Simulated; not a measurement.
# Ga2Se4Cd, r2SCAN: a self-consistent calculation at fixed positions

Program: an electronic-structure code (development build), plane waves with its own PAW datasets. The cell is strained, with displaced atoms. It was generated, and needn't be a real material.

## Input

Lengths are in Å, energies in eV and positions fractional. Keys for the starting density, mixing and convergence are left out.

```yaml
crystal:
  lattice:
    - [-0.065474, 5.227644, 0.047295]
    - [5.194392, -0.065474, -0.14866]
    - [2.708259, 2.535336, -5.03657]
  atoms:
    - { symbol: Ga, position: [0.734872, 0.261722, 0.521929] }
    - { symbol: Se, position: [0.386035, 0.461282, 0.70937] }
    - { symbol: Se, position: [0.530449, 0.057645, 0.305636] }
    - { symbol: Se, position: [0.924391, 0.842124, 0.714114] }
    - { symbol: Se, position: [0.151528, 0.627064, 0.280064] }
    - { symbol: Ga, position: [0.514907, 0.509335, 0.974251] }
    - { symbol: Cd, position: [0.024755, 0.998638, 0.996588] }
kpoints:
  mp_grid: { grid: [4, 4, 4], shift: [0.5, 0.0, 0.5] }
magnetization:
  spin_polarized: false
scf:
  occupations: { method: fermi_dirac }
  lower_state_search: "off"
hamiltonian:
  pseudopotentials: { kind: paw }
  xc: r2scan
basis:
  ecutwfc: 500
```

## Result

- Free energy: -37762.5839 eV per cell, -5394.6548 eV per atom (its zero depends on the PAW datasets)
- Energy extrapolated to zero smearing: -37762.5839 eV per cell
- Valence electrons: 110
- k-points at the start of the run: 32
- Spin: not polarised

Electrons near each atom are the smooth valence density's integral over a sphere (radii in Å: Ga 1.40, Se 1.40, Cd 1.40). The spheres may overlap, only waves up to 11 Å⁻¹ are summed, and the values aren't ionic charges.

| Atom | Electrons |
|---|---|
| Ga 1 | 12.29 |
| Se 2 | 15.53 |
| Se 3 | 15.21 |
| Se 4 | 15.40 |
| Se 5 | 15.43 |
| Ga 6 | 12.78 |
| Cd 7 | 19.14 |

Long-wave Fourier components of the smooth valence density, as the integral over the cell of the density times exp(-iG·r), in electrons:

| h k l | d, Å | Re | Im |
|---|---|---|---|
| 0 0 1 | 4.979 | 3.18 | 3.85 |
| 0 1 1 | 4.712 | 4.33 | 0.06 |
| 1 0 0 | 4.660 | 1.02 | -1.79 |
| 1 0 1 | 4.595 | 2.27 | -5.15 |
| 0 1 0 | 4.496 | 2.45 | 2.77 |
| 1 -1 0 | 3.727 | 12.6 | -5.23 |
| 1 1 1 | 3.637 | 12.4 | 5.25 |
| 1 -1 -1 | 3.063 | 31.9 | -41.4 |
| 1 1 2 | 2.977 | 31.2 | -42.8 |
| 1 -1 1 | 2.910 | 32.3 | 38.5 |
| 1 1 0 | 2.899 | 30.7 | 32.6 |
| 0 1 2 | 2.871 | 6.77 | -13.7 |
| 1 0 -1 | 2.824 | 13.1 | -12.0 |
| 1 0 2 | 2.780 | 7.13 | 8.57 |

This state isn't known to be the ground state.
